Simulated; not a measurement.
# Cr2Se2Br2, LDA +U: a self-consistent calculation at fixed positions

Program: an electronic-structure code (development build), plane waves with its own PAW datasets. The cell is a known structure type with other elements put in, then strained and with its atoms displaced. It was generated, and needn't be a real material.

## Input

Lengths are in Å, energies in eV and positions fractional. Keys for the starting density, mixing and convergence are left out.

```yaml
crystal:
  lattice:
    - [4.22112, -0.026601, -0.000975]
    - [-0.022256, 3.484508, -0.008275]
    - [-0.002111, -0.021404, 8.93725]
  atoms:
    - { symbol: Cr, position: [0.237606, 0.241783, 0.101286], spin: 3.0 }
    - { symbol: Cr, position: [0.748123, 0.745579, 0.901096], spin: 3.0 }
    - { symbol: Se, position: [0.272832, 0.74173, 0.96833] }
    - { symbol: Se, position: [0.768164, 0.214873, 0.034257] }
    - { symbol: Br, position: [0.247416, 0.764552, 0.321512] }
    - { symbol: Br, position: [0.735809, 0.244786, 0.673934] }
kpoints:
  mp_grid: { grid: [4, 5, 2], shift: [0.5, 0.5, 0.5] }
magnetization:
  spin_polarized: true
scf:
  occupations: { method: fermi_dirac, width: 0.094 }
hamiltonian:
  pseudopotentials: { kind: paw }
  xc: lda
  hubbard:
    projectors: all-electron-ortho-atomic
    sites:
      - { species: Cr, l: d, u_eff: 4.41 }
      - { species: Se, l: p, u_eff: 0.0 }
    v: [{ species: [Cr, Se], l: [d, p], v: 1.38, r_cut: 2.423 }]
basis:
  ecutwfc: 420
```

## Result

- Free energy: -22793.0763 eV per cell, -3798.8461 eV per atom (its zero depends on the PAW datasets)
- Energy extrapolated to zero smearing: -22793.0752 eV per cell
- Valence electrons: 74
- k-points at the start of the run: 20
- Spin: collinear
- Total spin moment of the cell: about 6.0 μB

Electrons near each atom are the smooth valence density's integral over a sphere (radii in Å: Cr 1.40, Se 1.40, Br 1.40). The spheres may overlap, only waves up to 11 Å⁻¹ are summed, and the values aren't ionic charges. The spin moments are the program's own, from other spheres that don't overlap.

| Atom | Electrons | Spin moment, μB |
|---|---|---|
| Cr 1 | 14.61 | 2.45 |
| Cr 2 | 14.60 | 2.42 |
| Se 3 | 16.19 | -0.04 |
| Se 4 | 16.26 | -0.04 |
| Br 5 | 6.05 | -0.03 |
| Br 6 | 6.03 | -0.04 |

Long-wave Fourier components of the smooth valence density, as its integral over the cell times exp(-iG·r), in electrons:

| h k l | d, Å | Re | Im |
|---|---|---|---|
| 0 0 1 | 8.937 | 45.3 | -0.47 |
| 0 0 2 | 4.469 | 25.5 | -0.68 |
| 1 0 0 | 4.221 | 0.05 | 0.06 |
| 1 0 -1 | 3.817 | 15.0 | 1.63 |
| 1 0 1 | 3.816 | -14.3 | -1.58 |
| 0 1 0 | 3.484 | 2.69 | 0.27 |
| 0 1 -1 | 3.252 | 12.3 | 1.77 |
| 0 1 1 | 3.241 | -8.49 | -0.81 |
| 1 0 -2 | 3.069 | 4.72 | 2.04 |
| 1 0 2 | 3.068 | -4.70 | -1.40 |
| 0 0 3 | 2.979 | 17.7 | -0.07 |
| 0 1 -2 | 2.754 | 30.4 | 2.23 |
| 0 1 2 | 2.741 | -27.4 | -1.21 |
| 1 -1 0 | 2.704 | -6.60 | 5.08 |

This state isn't known to be the ground state.
